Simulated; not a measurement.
# Y2Na2S4, r2SCAN: a self-consistent calculation at fixed positions

Program: an electronic-structure code (development build), plane waves with its own PAW datasets. The cell is strained, with displaced atoms. It was generated, and needn't be a real material.

## Input

Lengths are in Å, energies in eV and positions fractional. Keys for the starting density, mixing and convergence are left out.

```yaml
crystal:
  lattice:
    - [6.064296, 3.390595, -0.03971]
    - [-2.059545, 3.456608, 0.013065]
    - [1.977308, 1.12995, 6.75413]
  atoms:
    - { symbol: "Y", position: [0.973546, 0.478854, 0.502784] }
    - { symbol: "Y", position: [0.500442, 0.034165, 0.483233] }
    - { symbol: Na, position: [0.991233, 0.995057, 0.016228] }
    - { symbol: Na, position: [0.492754, 0.531312, 0.005024] }
    - { symbol: S, position: [0.27628, 0.525931, 0.716323] }
    - { symbol: S, position: [0.762048, 0.996114, 0.72217] }
    - { symbol: S, position: [0.241717, 0.952074, 0.257194] }
    - { symbol: S, position: [0.741324, 0.52021, 0.26411] }
kpoints:
  mp_grid: { grid: [3, 5, 3], shift: [0.5, 0.0, 0.0] }
magnetization:
  spin_polarized: false
scf:
  occupations: { method: fermi_dirac }
  lower_state_search: "off"
hamiltonian:
  pseudopotentials: { kind: paw }
  xc: r2scan
basis:
  ecutwfc: 500
```

## Result

- Free energy: -14336.6661 eV per cell, -1792.0833 eV per atom (its zero depends on the PAW datasets)
- Energy extrapolated to zero smearing: -14336.6661 eV per cell
- Valence electrons: 64
- k-points at the start of the run: 23
- Spin: not polarised

Electrons near each atom are the smooth valence density's integral over a sphere (radii in Å: Y 1.40, Na 1.40, S 1.32). The spheres may overlap, only waves up to 11 Å⁻¹ are summed, and the values aren't ionic charges.

| Atom | Electrons |
|---|---|
| Y 1 | 8.76 |
| Y 2 | 8.76 |
| Na 3 | 8.23 |
| Na 4 | 8.25 |
| S 5 | 5.37 |
| S 6 | 5.43 |
| S 7 | 5.38 |
| S 8 | 5.45 |

Long-wave Fourier components of the smooth valence density, as the integral over the cell of the density times exp(-iG·r), in electrons:

| h k l | d, Å | Re | Im |
|---|---|---|---|
| 0 0 1 | 6.767 | -4.35 | -2.05 |
| 1 0 0 | 6.594 | -0.62 | 1.54 |
| 1 0 1 | 5.702 | 0.06 | -1.36 |
| 1 0 -1 | 4.120 | 0.20 | -1.15 |
| 0 1 0 | 4.022 | -0.06 | 1.74 |
| 1 0 2 | 3.488 | -0.25 | -1.35 |
| 1 -1 0 | 3.477 | 2.05 | 0.51 |
| 0 1 1 | 3.467 | 1.25 | 2.42 |
| 0 1 -1 | 3.448 | -0.30 | 4.45 |
| 2 0 1 | 3.416 | 1.85 | -1.94 |
| 1 1 0 | 3.392 | 4.65 | -0.90 |
| 0 0 2 | 3.384 | 13.0 | -2.43 |
| 1 -1 1 | 3.317 | 12.4 | 2.56 |
| 2 0 0 | 3.297 | 12.6 | 4.11 |

This state isn't known to be the ground state.
